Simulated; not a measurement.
# As2F6, PBE: a self-consistent calculation at fixed positions

Program: an electronic-structure code (development build), plane waves with its own PAW datasets. The cell is a known structure type with other elements put in, then strained and with its atoms displaced. It was generated, and needn't be a real material.

## Input

Lengths are in Å, energies in eV and positions fractional. Keys for the starting density, mixing and convergence are left out.

```yaml
crystal:
  lattice:
    - [2.17369, -1.78934, -4.284358]
    - [-0.020663, 2.85097, -4.280635]
    - [3.553434, 4.627433, 0.023404]
  atoms:
    - { symbol: As, position: [0.199211, 0.579834, 0.612087] }
    - { symbol: As, position: [0.815007, 0.400029, 0.389215] }
    - { symbol: F, position: [0.475853, 0.814805, 0.228352] }
    - { symbol: F, position: [0.75786, 0.185586, 0.258624] }
    - { symbol: F, position: [0.084579, 0.466565, 0.272814] }
    - { symbol: F, position: [0.552144, 0.192562, 0.740059] }
    - { symbol: F, position: [0.25137, 0.807852, 0.771929] }
    - { symbol: F, position: [0.903136, 0.486377, 0.754268] }
kpoints:
  mp_grid: { grid: [4, 5, 4], shift: [0.0, 0.5, 0.5] }
magnetization:
  spin_polarized: false
scf:
  occupations: { method: fermi_dirac }
  lower_state_search: "off"
hamiltonian:
  pseudopotentials: { kind: paw }
  xc: pbe
basis:
  ecutwfc: 420
```

## Result

- Free energy: -14559.7139 eV per cell, -1819.9642 eV per atom (its zero depends on the PAW datasets)
- Energy extrapolated to zero smearing: -14559.7139 eV per cell
- Valence electrons: 72
- k-points at the start of the run: 40
- Spin: not polarised

Electrons near each atom are the smooth valence density's integral over a sphere (radii in Å: As 1.40, F 0.96). The spheres may overlap, only waves up to 11 Å⁻¹ are summed, and the values aren't ionic charges.

| Atom | Electrons |
|---|---|
| As 1 | 14.83 |
| As 2 | 15.99 |
| F 3 | 6.77 |
| F 4 | 6.78 |
| F 5 | 6.81 |
| F 6 | 6.77 |
| F 7 | 6.67 |
| F 8 | 6.66 |

Long-wave Fourier components of the smooth valence density, as its integral over the cell times exp(-iG·r), in electrons:

| h k l | d, Å | Re | Im |
|---|---|---|---|
| 0 0 1 | 5.004 | -18.7 | 0.20 |
| 1 1 0 | 4.287 | 3.99 | -1.94 |
| 0 1 1 | 4.276 | 7.40 | 2.16 |
| 1 0 0 | 4.225 | 7.09 | 1.14 |
| 1 0 -1 | 3.864 | -23.3 | 0.11 |
| 0 1 0 | 3.820 | -21.5 | -2.94 |
| 1 1 1 | 3.792 | -18.1 | 0.09 |
| 1 1 -1 | 2.897 | 11.4 | -3.47 |
| 0 1 2 | 2.878 | 9.77 | 0.34 |
| 1 0 1 | 2.829 | 7.35 | -1.37 |
| 1 2 1 | 2.571 | 1.45 | 0.92 |
| 1 -1 -1 | 2.566 | -0.04 | -0.52 |
| 2 1 0 | 2.562 | 8.81 | -1.17 |
| 1 0 -2 | 2.517 | 16.9 | -5.27 |

This state isn't known to be the ground state.
